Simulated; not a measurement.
# Cs2Li2Br6, a composed functional: a self-consistent calculation at fixed positions

Program: an electronic-structure code (development build), plane waves with its own PAW datasets. The cell is a known structure type with other elements put in, then strained and with its atoms displaced. It was generated, and needn't be a real material.

## Input

Lengths are in Å, energies in eV and positions fractional. Keys for the starting density, mixing and convergence are left out.

```yaml
crystal:
  lattice:
    - [3.607642, 6.480345, 0.148013]
    - [-3.308596, 6.307691, -0.100478]
    - [0.213149, 0.023541, 6.419289]
  atoms:
    - { symbol: Cs, position: [0.309355, 0.362227, 0.727128] }
    - { symbol: Cs, position: [0.649103, 0.651524, 0.265372] }
    - { symbol: Li, position: [0.973355, 0.046161, 0.992026] }
    - { symbol: Li, position: [0.02269, 0.958853, 0.560056] }
    - { symbol: Br, position: [0.156735, 0.708367, 0.242694] }
    - { symbol: Br, position: [0.277409, 0.857479, 0.732956] }
    - { symbol: Br, position: [0.133813, 0.178089, 0.279852] }
    - { symbol: Br, position: [0.823883, 0.344192, 0.75914] }
    - { symbol: Br, position: [0.71807, 0.118296, 0.288377] }
    - { symbol: Br, position: [0.806985, 0.84085, 0.785374] }
kpoints:
  mp_grid: { grid: [3, 3, 3], shift: [0.5, 0.0, 0.0] }
magnetization:
  spin_polarized: false
scf:
  occupations: { method: gaussian, width: 0.2039 }
  lower_state_search: "off"
hamiltonian:
  pseudopotentials: { kind: paw }
  xc: { exchange: { rpw86: 0.44, pbe: 0.56 }, correlation: lyp }
basis:
  ecutwfc: 420
```

## Result

- Free energy: -28592.0574 eV per cell, -2859.2057 eV per atom (its zero depends on the PAW datasets)
- Energy extrapolated to zero smearing: -28591.9444 eV per cell
- Valence electrons: 66
- k-points at the start of the run: 14
- Spin: not polarised

Electrons near each atom are the smooth valence density's integral over a sphere (radii in Å: Cs 1.40, Li 1.40, Br 1.40). The spheres may overlap, only waves up to 11 Å⁻¹ are summed, and the values aren't ionic charges.

| Atom | Electrons |
|---|---|
| Cs 1 | 6.68 |
| Cs 2 | 6.69 |
| Li 3 | 3.02 |
| Li 4 | 3.47 |
| Br 5 | 6.01 |
| Br 6 | 6.19 |
| Br 7 | 6.04 |
| Br 8 | 6.05 |
| Br 9 | 6.03 |
| Br 10 | 6.05 |

Long-wave Fourier components of the smooth valence density, as its integral over the cell times exp(-iG·r), in electrons:

| h k l | d, Å | Re | Im |
|---|---|---|---|
| 0 0 1 | 6.407 | -2.66 | 1.23 |
| 1 1 0 | 6.388 | 7.49 | -1.36 |
| 1 0 0 | 6.196 | 8.03 | 0.64 |
| 0 1 0 | 5.952 | 5.40 | 1.31 |
| 1 0 1 | 4.604 | 3.49 | 2.42 |
| 1 1 1 | 4.535 | -2.91 | -0.56 |
| 1 1 -1 | 4.513 | 2.32 | 1.17 |
| 0 1 -1 | 4.491 | -1.83 | 1.77 |
| 1 0 -1 | 4.318 | -1.21 | 1.74 |
| 0 1 1 | 4.242 | 1.15 | 0.24 |
| 2 1 0 | 3.704 | 5.53 | -1.68 |
| 1 2 0 | 3.549 | 4.13 | 2.94 |
| 1 -1 0 | 3.449 | 4.82 | 1.89 |
| 2 1 1 | 3.266 | 3.30 | 1.06 |

This state isn't known to be the ground state.
